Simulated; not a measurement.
# Lu2Co4, r2SCAN: a self-consistent calculation at fixed positions

Program: an electronic-structure code (development build), plane waves with its own PAW datasets. The cell is strained, with displaced atoms. It was generated, and needn't be a real material.

## Input

Lengths are in Å, energies in eV and positions fractional. Keys for the starting density, mixing and convergence are left out.

```yaml
crystal:
  lattice:
    - [0.073107, 3.573084, 3.603254]
    - [3.691347, 0.009205, 3.667157]
    - [3.539566, 3.485205, 0.160986]
  atoms:
    - { symbol: Lu, position: [0.001826, 0.012272, 0.96621] }
    - { symbol: Lu, position: [0.216237, 0.302658, 0.227861] }
    - { symbol: Co, position: [0.634133, 0.648445, 0.635795] }
    - { symbol: Co, position: [0.110452, 0.623861, 0.664794] }
    - { symbol: Co, position: [0.593165, 0.589429, 0.220495] }
    - { symbol: Co, position: [0.59939, 0.128983, 0.63596] }
kpoints:
  mp_grid: { grid: [5, 4, 5], shift: [0.5, 0.0, 0.0] }
magnetization:
  spin_polarized: false
scf:
  occupations: { method: methfessel_paxton, width: 0.1695 }
  lower_state_search: "off"
hamiltonian:
  pseudopotentials: { kind: paw }
  xc: r2scan
basis:
  ecutwfc: 500
```

## Result

- Free energy: -50013.0058 eV per cell, -8335.5010 eV per atom (its zero depends on the PAW datasets)
- Energy extrapolated to zero smearing: -50013.0089 eV per cell
- Valence electrons: 118
- k-points at the start of the run: 51
- Spin: not polarised

Electrons near each atom are the smooth valence density's integral over a sphere (radii in Å: Lu 1.40, Co 1.39). The spheres may overlap, only waves up to 11 Å⁻¹ are summed, and the values aren't ionic charges.

| Atom | Electrons |
|---|---|
| Lu 1 | 23.05 |
| Lu 2 | 23.11 |
| Co 3 | 16.85 |
| Co 4 | 16.97 |
| Co 5 | 16.98 |
| Co 6 | 16.95 |

Long-wave Fourier components of the smooth valence density, as the integral over the cell of the density times exp(-iG·r), in electrons:

| h k l | d, Å | Re | Im |
|---|---|---|---|
| 1 1 1 | 4.193 | -0.87 | 2.03 |
| 0 1 0 | 4.178 | -7.68 | -1.62 |
| 1 0 0 | 4.082 | 2.06 | -1.90 |
| 0 0 1 | 3.948 | -1.26 | 4.37 |
| 0 1 1 | 3.573 | 0.25 | 5.84 |
| 1 1 0 | 3.548 | -0.34 | 1.87 |
| 1 0 1 | 3.523 | 7.80 | -3.82 |
| 1 2 1 | 2.602 | 31.4 | -0.93 |
| 1 -1 0 | 2.538 | 28.7 | 6.63 |
| 2 1 1 | 2.536 | 30.5 | 12.6 |
| 1 1 2 | 2.480 | 32.2 | 14.7 |
| 0 1 -1 | 2.465 | 31.0 | -17.9 |
| 1 0 -1 | 2.441 | 33.2 | -11.4 |
| 0 2 1 | 2.197 | 38.6 | 22.6 |

This state isn't known to be the ground state. Spin polarisation was switched off, and a magnetic state may lie much lower.
